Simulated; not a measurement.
# Ca2F, PBE: a self-consistent calculation at fixed positions

Program: an electronic-structure code (development build), plane waves with its own PAW datasets. The cell is a slab in vacuum. It was generated, and needn't be a real material.

## Input

Lengths are in Å, energies in eV and positions fractional. Keys for the starting density, mixing and convergence are left out.

```yaml
crystal:
  lattice:
    - [3.565575, 0.0, 0.0]
    - [-0.101588, -6.655783, 0.0]
    - [0.0, 0.0, 15.454044]
  atoms:
    - { symbol: Ca, position: [0.387479, 0.839428, 0.051263] }
    - { symbol: Ca, position: [0.880972, 0.252011, 0.054426] }
    - { symbol: F, position: [0.399943, 0.112072, 0.146294] }
kpoints:
  mp_grid: { grid: [5, 3, 1], shift: [0.0, 0.5, 0.0] }
magnetization:
  spin_polarized: false
scf:
  occupations: { method: fermi_dirac }
  lower_state_search: "off"
hamiltonian:
  pseudopotentials: { kind: paw }
  xc: pbe
basis:
  ecutwfc: 420
```

## Result

- Free energy: -4443.0188 eV per cell, -1481.0063 eV per atom (its zero depends on the PAW datasets)
- Energy extrapolated to zero smearing: -4442.9800 eV per cell
- Valence electrons: 27
- k-points at the start of the run: 8
- Spin: not polarised

Electrons near each atom are the smooth valence density's integral over a sphere (radii in Å: Ca 1.40, F 0.96). The spheres may overlap, only waves up to 11 Å⁻¹ are summed, and the values aren't ionic charges.

| Atom | Electrons |
|---|---|
| Ca 1 | 8.40 |
| Ca 2 | 8.37 |
| F 3 | 6.67 |

Long-wave Fourier components of the smooth valence density, as its integral over the cell times exp(-iG·r), in electrons:

| h k l | d, Å | Re | Im |
|---|---|---|---|
| 0 0 1 | 15.454 | 22.5 | -11.8 |
| 0 0 2 | 7.727 | 12.1 | -17.4 |
| 0 1 0 | 6.656 | 9.60 | -5.71 |
| 0 1 1 | 6.113 | 3.17 | -9.19 |
| 0 1 -1 | 6.113 | 11.2 | 1.65 |
| 0 0 3 | 5.151 | 2.54 | -15.5 |
| 0 1 2 | 5.043 | -3.09 | -6.71 |
| 0 1 -2 | 5.043 | 6.84 | 7.56 |
| 0 1 3 | 4.074 | -4.80 | -1.11 |
| 0 1 -3 | 4.074 | 0.18 | 8.17 |
| 0 0 4 | 3.864 | -1.85 | -10.1 |
| 1 0 0 | 3.565 | -4.94 | -3.26 |
| 1 0 1 | 3.474 | -5.64 | 1.89 |
| 1 0 -1 | 3.474 | -0.40 | -5.67 |

This state isn't known to be the ground state.
